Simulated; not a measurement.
# F2Cu2V2Se2, r2SCAN: a self-consistent calculation at fixed positions

Program: an electronic-structure code (development build), plane waves with its own PAW datasets. The cell is disordered. It was generated, and needn't be a real material.

## Input

Lengths are in Å, energies in eV and positions fractional. Keys for the starting density, mixing and convergence are left out.

```yaml
crystal:
  lattice:
    - [5.586284, 0.140664, -0.889732]
    - [-0.733114, 4.258266, -0.244366]
    - [-0.185633, 0.140302, 5.397924]
  atoms:
    - { symbol: F, position: [0.329832, 0.05211, 0.740896] }
    - { symbol: F, position: [0.918035, 0.095919, 0.320096] }
    - { symbol: Cu, position: [0.306599, 0.556952, 0.810245] }
    - { symbol: Cu, position: [0.885025, 0.809899, 0.778581] }
    - { symbol: V, position: [0.052368, 0.619244, 0.325668] }
    - { symbol: V, position: [0.621312, 0.258345, 0.515586] }
    - { symbol: Se, position: [0.233217, 0.136672, 0.121086] }
    - { symbol: Se, position: [0.662553, 0.271719, 0.022942] }
kpoints:
  mp_grid: { grid: [4, 4, 4], shift: [0.0, 0.5, 0.0] }
magnetization:
  spin_polarized: false
scf:
  occupations: { method: gaussian, width: 0.1912 }
  lower_state_search: "off"
hamiltonian:
  pseudopotentials: { kind: paw }
  xc: r2scan
basis:
  ecutwfc: 500
```

## Result

- Free energy: -31665.4940 eV per cell, -3958.1868 eV per atom (its zero depends on the PAW datasets)
- Energy extrapolated to zero smearing: -31665.4042 eV per cell
- Valence electrons: 110
- k-points at the start of the run: 32
- Spin: not polarised

Electrons near each atom are the smooth valence density's integral over a sphere (radii in Å: F 0.96, Cu 1.40, V 1.40, Se 1.40). The spheres may overlap, only waves up to 11 Å⁻¹ are summed, and the values aren't ionic charges.

| Atom | Electrons |
|---|---|
| F 1 | 6.76 |
| F 2 | 6.75 |
| Cu 3 | 18.36 |
| Cu 4 | 18.25 |
| V 5 | 11.75 |
| V 6 | 11.68 |
| Se 7 | 15.17 |
| Se 8 | 15.11 |

Long-wave Fourier components of the smooth valence density, as its integral over the cell times exp(-iG·r), in electrons:

| h k l | d, Å | Re | Im |
|---|---|---|---|
| 1 0 0 | 5.499 | 6.15 | -5.16 |
| 0 0 1 | 5.297 | 14.2 | 13.5 |
| 0 1 0 | 4.283 | 0.11 | -10.2 |
| 1 0 -1 | 4.253 | -5.71 | 1.54 |
| 1 -1 0 | 3.637 | 1.57 | -17.4 |
| 1 0 1 | 3.489 | -3.37 | -17.0 |
| 0 1 -1 | 3.418 | 22.5 | 0.10 |
| 0 1 1 | 3.249 | -20.5 | -11.4 |
| 1 1 0 | 3.169 | 10.7 | 30.7 |
| 1 -1 -1 | 3.125 | 13.5 | -12.2 |
| 1 1 -1 | 2.921 | 20.1 | -6.18 |
| 1 -1 1 | 2.886 | 3.12 | 9.66 |
| 2 0 0 | 2.750 | -17.3 | 8.02 |
| 2 0 -1 | 2.663 | 9.03 | 13.8 |

This state isn't known to be the ground state.
